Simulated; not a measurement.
# MnN, BLYP: a self-consistent calculation at fixed positions

Program: an electronic-structure code (development build), plane waves with its own PAW datasets. The cell is a known structure type with other elements put in, then strained and with its atoms displaced. It was generated, and needn't be a real material.

## Input

Lengths are in Å, energies in eV and positions fractional. Keys for the starting density, mixing and convergence are left out.

```yaml
crystal:
  lattice:
    - [0.014285, 2.175332, 2.121342]
    - [2.208508, 0.044224, 2.091403]
    - [2.240086, 2.176971, 0.012646]
  atoms:
    - { symbol: Mn, position: [0.988713, 0.954611, 0.974088] }
    - { symbol: "N", position: [0.514633, 0.507111, 0.457414] }
kpoints:
  mp_grid: { grid: [7, 7, 7], shift: [0.0, 0.5, 0.5] }
magnetization:
  spin_polarized: true
  magnetic_field: 9.52
scf:
  occupations: { method: methfessel_paxton, width: 0.0593 }
hamiltonian:
  pseudopotentials: { kind: paw }
  xc: blyp
basis:
  ecutwfc: 420
```

## Result

- Free energy: -4291.7330 eV per cell, -2145.8665 eV per atom (its zero depends on the PAW datasets)
- Energy extrapolated to zero smearing: -4291.7330 eV per cell
- Valence electrons: 20
- k-points at the start of the run: 172
- Spin: collinear
- Total spin moment of the cell: about 3.2 μB

Electrons near each atom are the smooth valence density's integral over a sphere (radii in Å: Mn 1.40, N 1.02). The spheres may overlap, only waves up to 11 Å⁻¹ are summed, and the values aren't ionic charges. The spin moments are the program's own, from other spheres that don't overlap.

| Atom | Electrons | Spin moment, μB |
|---|---|---|
| Mn 1 | 14.71 | 2.74 |
| N 2 | 4.88 | -0.01 |

Long-wave Fourier components of the smooth valence density, as its integral over the cell times exp(-iG·r), in electrons:

| h k l | d, Å | Re | Im |
|---|---|---|---|
| 1 1 1 | 2.516 | 5.10 | 4.21 |
| 1 0 0 | 2.495 | 6.26 | 0.93 |
| 0 0 1 | 2.495 | 6.25 | 0.71 |
| 0 1 0 | 2.448 | 5.84 | 2.68 |
| 0 1 1 | 2.217 | 9.86 | 4.14 |
| 1 0 1 | 2.153 | 10.2 | 2.28 |
| 1 1 0 | 2.100 | 9.62 | 2.45 |
| 1 1 2 | 1.561 | 5.39 | 3.95 |
| 1 0 -1 | 1.531 | 6.39 | -0.89 |
| 1 -1 0 | 1.528 | 6.36 | -1.19 |
| 2 1 1 | 1.519 | 5.50 | 3.00 |
| 1 2 1 | 1.518 | 4.76 | 3.92 |
| 0 1 -1 | 1.488 | 6.08 | 0.31 |
| 0 1 2 | 1.335 | 2.90 | 2.10 |

This state isn't known to be the ground state.
